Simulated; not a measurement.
# Pd2VAl3, r2SCAN: a self-consistent calculation at fixed positions

Program: an electronic-structure code (development build), plane waves with its own PAW datasets. The cell is disordered. It was generated, and needn't be a real material.

## Input

Lengths are in Å, energies in eV and positions fractional. Keys for the starting density, mixing and convergence are left out.

```yaml
crystal:
  lattice:
    - [4.424067, 0.478966, 0.013691]
    - [-0.66955, 4.229016, 0.422454]
    - [1.508163, 0.268712, 5.064302]
  atoms:
    - { symbol: Pd, position: [0.423855, 0.615747, 0.015222] }
    - { symbol: Pd, position: [0.636946, 0.161339, 0.732427] }
    - { symbol: V, position: [0.375867, 0.074195, 0.338715] }
    - { symbol: Al, position: [0.002764, 0.976685, 0.988853] }
    - { symbol: Al, position: [0.720211, 0.604851, 0.364427] }
    - { symbol: Al, position: [0.141562, 0.570485, 0.66881] }
kpoints:
  mp_grid: { grid: [4, 4, 4], shift: [0.0, 0.5, 0.5] }
magnetization:
  spin_polarized: false
scf:
  occupations: { method: fermi_dirac }
  lower_state_search: "off"
hamiltonian:
  pseudopotentials: { kind: paw }
  xc: r2scan
basis:
  ecutwfc: 500
```

## Result

- Free energy: -18510.2887 eV per cell, -3085.0481 eV per atom (its zero depends on the PAW datasets)
- Energy extrapolated to zero smearing: -18510.2129 eV per cell
- Valence electrons: 58
- k-points at the start of the run: 32
- Spin: not polarised

Electrons near each atom are the smooth valence density's integral over a sphere (radii in Å: Pd 1.40, V 1.40, Al 1.40). The spheres may overlap, only waves up to 11 Å⁻¹ are summed, and the values aren't ionic charges.

| Atom | Electrons |
|---|---|
| Pd 1 | 17.54 |
| Pd 2 | 17.48 |
| V 3 | 12.02 |
| Al 4 | 2.33 |
| Al 5 | 2.32 |
| Al 6 | 2.26 |

Long-wave Fourier components of the smooth valence density, as its integral over the cell times exp(-iG·r), in electrons:

| h k l | d, Å | Re | Im |
|---|---|---|---|
| 0 0 1 | 5.025 | 7.52 | 4.83 |
| 0 1 0 | 4.267 | 5.05 | -5.60 |
| 1 0 0 | 4.242 | -27.5 | -2.62 |
| 1 0 1 | 3.858 | -21.7 | -5.13 |
| 0 1 1 | 3.462 | -4.70 | 12.2 |
| 1 -1 0 | 3.139 | -9.94 | 1.15 |
| 0 1 -1 | 3.077 | -20.1 | 10.1 |
| 1 1 0 | 2.893 | 6.97 | 5.67 |
| 1 1 1 | 2.887 | 1.42 | 6.43 |
| 1 0 -1 | 2.849 | 7.39 | -2.08 |
| 1 -1 1 | 2.838 | 2.92 | 4.90 |
| 1 -1 -1 | 2.516 | 9.35 | 21.2 |
| 1 0 2 | 2.516 | 5.06 | -11.2 |
| 0 0 2 | 2.512 | -3.02 | 2.37 |

This state isn't known to be the ground state.
